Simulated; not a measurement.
# Pt6Gd2, PBE +U: a self-consistent calculation at fixed positions

Program: an electronic-structure code (development build), plane waves with its own PAW datasets. The cell is strained, with displaced atoms. It was generated, and needn't be a real material.

## Input

Lengths are in Å, energies in eV and positions fractional. Keys for the starting density, mixing and convergence are left out.

```yaml
crystal:
  lattice:
    - [4.285636, -0.029866, -4.206886]
    - [0.008255, 4.20534, 0.038122]
    - [4.166075, 0.046377, 4.087325]
  atoms:
    - { symbol: Pt, position: [0.262158, 0.523945, 0.769868] }
    - { symbol: Pt, position: [0.780317, 0.506377, 0.293933] }
    - { symbol: Pt, position: [0.018419, 0.972673, 0.486809] }
    - { symbol: Pt, position: [0.490004, 0.98469, 0.005055] }
    - { symbol: Pt, position: [0.241416, 0.553956, 0.247703] }
    - { symbol: Pt, position: [0.724757, 0.480089, 0.743094] }
    - { symbol: Gd, position: [0.973239, 0.060386, 0.01228] }
    - { symbol: Gd, position: [0.497054, 0.004188, 0.486419] }
kpoints:
  mp_grid: { grid: [3, 4, 3], shift: [0.0, 0.0, 0.5] }
magnetization:
  spin_polarized: true
scf:
  occupations: { method: fermi_dirac, width: 0.0553 }
hamiltonian:
  pseudopotentials: { kind: paw }
  xc: pbe
  hubbard: { projectors: atomic, sites: [{ species: Gd, l: f, u_eff: 2.92 }] }
basis:
  ecutwfc: 420
```

## Result

- Free energy: -93808.3863 eV per cell, -11726.0483 eV per atom (its zero depends on the PAW datasets)
- Energy extrapolated to zero smearing: -93808.3587 eV per cell
- Valence electrons: 144
- k-points at the start of the run: 19
- Spin: collinear
- Total spin moment of the cell: about 14.1 μB

Electrons near each atom are the smooth valence density's integral over a sphere (radii in Å: Pt 1.40, Gd 1.40). The spheres may overlap, only waves up to 11 Å⁻¹ are summed, and the values aren't ionic charges. The spin moments are the program's own, from other spheres that don't overlap.

| Atom | Electrons | Spin moment, μB |
|---|---|---|
| Pt 1 | 16.93 | -0.03 |
| Pt 2 | 17.05 | -0.03 |
| Pt 3 | 17.01 | -0.02 |
| Pt 4 | 16.96 | -0.02 |
| Pt 5 | 17.02 | -0.02 |
| Pt 6 | 16.97 | -0.03 |
| Gd 7 | 15.89 | 6.98 |
| Gd 8 | 15.92 | 6.98 |

Long-wave Fourier components of the smooth valence density, as the integral over the cell of the density times exp(-iG·r), in electrons:

| h k l | d, Å | Re | Im |
|---|---|---|---|
| 1 0 0 | 6.004 | -0.17 | -0.95 |
| 0 0 1 | 5.835 | -2.71 | -3.79 |
| 1 0 1 | 4.224 | -2.74 | -10.1 |
| 0 1 0 | 4.205 | -1.35 | 3.89 |
| 1 0 -1 | 4.145 | -1.35 | 4.01 |
| 1 -1 0 | 3.461 | -9.24 | 1.65 |
| 0 1 1 | 3.437 | 5.61 | -8.72 |
| 1 1 0 | 3.428 | 6.69 | -3.59 |
| 0 1 -1 | 3.386 | -2.56 | -0.59 |
| 2 0 0 | 3.002 | -0.39 | 3.79 |
| 1 1 1 | 2.987 | -0.19 | 4.53 |
| 1 -1 -1 | 2.979 | -1.67 | 9.18 |
| 1 -1 1 | 2.974 | -1.82 | 19.0 |
| 1 1 -1 | 2.925 | -0.11 | -3.99 |

This state isn't known to be the ground state.
